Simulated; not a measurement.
# Hg2Ag2V2O8, a composed functional: a self-consistent calculation at fixed positions

Program: an electronic-structure code (development build), plane waves with its own PAW datasets. The cell matches entry 4308659 of the Crystallography Open Database, at 1.010 times its volume per atom.

## Input

Lengths are in Å, energies in eV and positions fractional. Keys for the starting density, mixing and convergence are left out.

```yaml
crystal:
  lattice:
    - [4.98755871, 2.79614763, 0.0]
    - [4.98755871, -2.79614763, 0.0]
    - [0.56822055, 0.0, -7.12302678]
  atoms:
    - { symbol: Hg, position: [0.0005, 0.9995, 0.5] }
    - { symbol: Hg, position: [0.9999, 0.0001, 0.0] }
    - { symbol: Ag, position: [0.63863, 0.63943, 0.24478] }
    - { symbol: Ag, position: [0.36057, 0.36137, 0.75522] }
    - { symbol: V, position: [0.68256, 0.68936, 0.7516] }
    - { symbol: V, position: [0.31064, 0.31744, 0.2484] }
    - { symbol: O, position: [0.341, 0.941, 0.7685] }
    - { symbol: O, position: [0.059, 0.659, 0.2315] }
    - { symbol: O, position: [0.9223, 0.8127, 0.738] }
    - { symbol: O, position: [0.1873, 0.0777, 0.262] }
    - { symbol: O, position: [0.4965, 0.2545, 0.4481] }
    - { symbol: O, position: [0.7455, 0.5035, 0.5519] }
    - { symbol: O, position: [0.7728, 0.4668, 0.949] }
    - { symbol: O, position: [0.5332, 0.2272, 0.051] }
kpoints:
  mp_grid: { grid: [4, 4, 3], shift: [0.5, 0.5, 0.0] }
magnetization:
  spin_polarized: false
scf:
  occupations: { method: fermi_dirac }
  lower_state_search: "off"
hamiltonian:
  pseudopotentials: { kind: paw }
  xc: { exchange: { pbe: 0.29, rpbe: 0.71 }, correlation: vwn5 }
basis:
  ecutwfc: 420
```

## Result

- Free energy: -53630.3371 eV per cell, -3830.7384 eV per atom (its zero depends on the PAW datasets)
- Energy extrapolated to zero smearing: -53630.3368 eV per cell
- Valence electrons: 152
- k-points at the start of the run: 16
- Spin: not polarised

Electrons near each atom are the smooth valence density's integral over a sphere (radii in Å: Hg 1.40, Ag 1.40, V 1.40, O 0.95). The spheres may overlap, only waves up to 11 Å⁻¹ are summed, and the values aren't ionic charges.

| Atom | Electrons |
|---|---|
| Hg 1 | 18.55 |
| Hg 2 | 18.43 |
| Ag 3 | 17.90 |
| Ag 4 | 17.90 |
| V 5 | 14.22 |
| V 6 | 14.22 |
| O 7 | 5.70 |
| O 8 | 5.70 |
| O 9 | 5.70 |
| O 10 | 5.70 |
| O 11 | 5.67 |
| O 12 | 5.67 |
| O 13 | 5.70 |
| O 14 | 5.70 |

Long-wave Fourier components of the smooth valence density, as the integral over the cell of the density times exp(-iG·r), in electrons:

| h k l | d, Å | Re | Im |
|---|---|---|---|
| 0 0 1 | 7.123 | 1.84 | 0.00 |
| 1 1 0 | 4.972 | 10.2 | 0.00 |
| 0 1 0 | 4.874 | 2.71 | -2.53 |
| 1 0 0 | 4.874 | 2.71 | 2.53 |
| 1 1 1 | 4.238 | -9.06 | 0.00 |
| 0 1 1 | 4.098 | -2.63 | 1.27 |
| 1 0 1 | 4.098 | -2.63 | -1.27 |
| 0 1 -1 | 3.951 | 2.57 | -2.44 |
| 1 0 -1 | 3.951 | 2.57 | 2.44 |
| 1 1 -1 | 3.933 | 8.96 | 0.00 |
| 0 0 2 | 3.562 | -21.7 | 0.00 |
| 1 1 2 | 3.011 | 45.9 | 0.00 |
| 0 1 2 | 2.931 | 36.1 | -13.5 |
| 1 0 2 | 2.931 | 36.1 | 13.5 |

This state isn't known to be the ground state.
